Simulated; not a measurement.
# Pr2O2As2, PBE: a self-consistent calculation at fixed positions

Program: an electronic-structure code (development build), plane waves with its own PAW datasets. The cell is a known structure type with other elements put in, at an estimated volume. It was generated, and needn't be a real material.

## Input

Lengths are in Å, energies in eV and positions fractional. Keys for the starting density, mixing and convergence are left out.

```yaml
crystal:
  lattice:
    - [3.906861, 0.0, 0.0]
    - [0.0, 3.906861, 0.0]
    - [0.0, 0.0, 6.567693]
  atoms:
    - { symbol: Pr, position: [0.0, 0.5, 0.18] }
    - { symbol: Pr, position: [0.5, 0.0, 0.82] }
    - { symbol: O, position: [0.0, 0.0, 0.0] }
    - { symbol: O, position: [0.5, 0.5, 0.0] }
    - { symbol: As, position: [0.0, 0.5, 0.64] }
    - { symbol: As, position: [0.5, 0.0, 0.36] }
kpoints:
  mp_grid: { grid: [5, 5, 3], shift: [0.0, 0.0, 0.5] }
magnetization:
  spin_polarized: false
scf:
  occupations: { method: fermi_dirac }
  lower_state_search: "off"
hamiltonian:
  pseudopotentials: { kind: paw }
  xc: pbe
basis:
  ecutwfc: 420
```

## Result

- Free energy: -24722.4327 eV per cell, -4120.4055 eV per atom (its zero depends on the PAW datasets)
- Energy extrapolated to zero smearing: -24722.2365 eV per cell
- Valence electrons: 68
- k-points at the start of the run: 12
- Spin: not polarised

Electrons near each atom are the smooth valence density's integral over a sphere (radii in Å: Pr 1.40, O 0.95, As 1.40). The spheres may overlap, only waves up to 11 Å⁻¹ are summed, and the values aren't ionic charges.

| Atom | Electrons |
|---|---|
| Pr 1 | 10.64 |
| Pr 2 | 10.64 |
| O 3 | 5.72 |
| O 4 | 5.72 |
| As 5 | 14.00 |
| As 6 | 14.00 |

Long-wave Fourier components of the smooth valence density, as its integral over the cell times exp(-iG·r), in electrons:

| h k l | d, Å | Re | Im |
|---|---|---|---|
| 0 0 1 | 6.568 | 2.91 | 0.00 |
| 0 1 1 | 3.358 | 0.00 | -4.89 |
| 0 1 -1 | 3.358 | 0.00 | 4.89 |
| 1 0 1 | 3.358 | 0.00 | 4.89 |
| 1 0 -1 | 3.358 | 0.00 | -4.89 |
| 0 0 2 | 3.284 | -2.66 | 0.00 |
| 1 1 0 | 2.763 | -20.3 | 0.00 |
| 1 -1 0 | 2.763 | -20.3 | 0.00 |
| 1 1 1 | 2.546 | 15.7 | 0.00 |
| 1 1 -1 | 2.546 | 15.7 | 0.00 |
| 1 -1 1 | 2.546 | 15.7 | 0.00 |
| 1 -1 -1 | 2.546 | 15.7 | 0.00 |
| 0 1 2 | 2.514 | 0.00 | 23.7 |
| 0 1 -2 | 2.514 | 0.00 | -23.7 |

This state isn't known to be the ground state.
